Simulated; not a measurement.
# CoO6Ba2Sr, r2SCAN: a self-consistent calculation at fixed positions

Program: an electronic-structure code (development build), plane waves with its own PAW datasets. The cell is a known structure type with other elements put in, then strained and with its atoms displaced. It was generated, and needn't be a real material.

## Input

Lengths are in Å, energies in eV and positions fractional. Keys for the starting density, mixing and convergence are left out.

```yaml
crystal:
  lattice:
    - [6.150579, 0.18183, -0.056475]
    - [3.188781, 5.198142, 0.000754]
    - [3.036394, 1.802827, 5.258929]
  atoms:
    - { symbol: Co, position: [0.491538, 0.504816, 0.517381] }
    - { symbol: O, position: [0.72745, 0.717736, 0.276021] }
    - { symbol: O, position: [0.281406, 0.689626, 0.740488] }
    - { symbol: O, position: [0.718498, 0.26865, 0.727382] }
    - { symbol: O, position: [0.262725, 0.278781, 0.73165] }
    - { symbol: O, position: [0.281753, 0.724924, 0.271247] }
    - { symbol: O, position: [0.746455, 0.278497, 0.266194] }
    - { symbol: Ba, position: [0.25688, 0.234434, 0.241688] }
    - { symbol: Ba, position: [0.731044, 0.736239, 0.745597] }
    - { symbol: Sr, position: [0.986393, 0.986914, 0.013335] }
kpoints:
  mp_grid: { grid: [4, 4, 4], shift: [0.0, 0.0, 0.0] }
magnetization:
  spin_polarized: false
scf:
  occupations: { method: tetrahedron }
  lower_state_search: "off"
hamiltonian:
  pseudopotentials: { kind: paw }
  xc: r2scan
basis:
  ecutwfc: 500
```

## Result

- Free energy: -24030.1006 eV per cell, -2403.0101 eV per atom (its zero depends on the PAW datasets)
- Valence electrons: 83
- k-points at the start of the run: 36
- Spin: not polarised

Electrons near each atom are the smooth valence density's integral over a sphere (radii in Å: Co 1.39, O 0.95, Ba 1.40, Sr 1.40). The spheres may overlap, only waves up to 11 Å⁻¹ are summed, and the values aren't ionic charges.

| Atom | Electrons |
|---|---|
| Co 1 | 17.45 |
| O 2 | 5.55 |
| O 3 | 5.60 |
| O 4 | 5.58 |
| O 5 | 5.52 |
| O 6 | 5.53 |
| O 7 | 5.52 |
| Ba 8 | 7.29 |
| Ba 9 | 7.29 |
| Sr 10 | 8.24 |

Long-wave Fourier components of the smooth valence density, as its integral over the cell times exp(-iG·r), in electrons:

| h k l | d, Å | Re | Im |
|---|---|---|---|
| 0 0 1 | 5.276 | -11.3 | 1.03 |
| 1 1 1 | 5.075 | -13.5 | 1.92 |
| 1 0 0 | 4.930 | -13.2 | -0.11 |
| 0 1 0 | 4.844 | -14.1 | 0.62 |
| 1 1 0 | 4.489 | 20.5 | -0.16 |
| 0 1 1 | 4.304 | 20.9 | -4.12 |
| 1 0 1 | 4.267 | 20.8 | -2.76 |
| 1 0 -1 | 3.175 | 16.0 | 2.94 |
| 1 1 2 | 3.164 | 16.4 | -0.95 |
| 0 1 -1 | 3.114 | 15.9 | 2.83 |
| 2 1 1 | 3.072 | 15.8 | 0.36 |
| 1 2 1 | 3.043 | 16.4 | 0.59 |
| 1 -1 0 | 2.912 | 15.4 | 2.58 |
| 1 1 -1 | 2.750 | -4.40 | -0.35 |

This state isn't known to be the ground state.
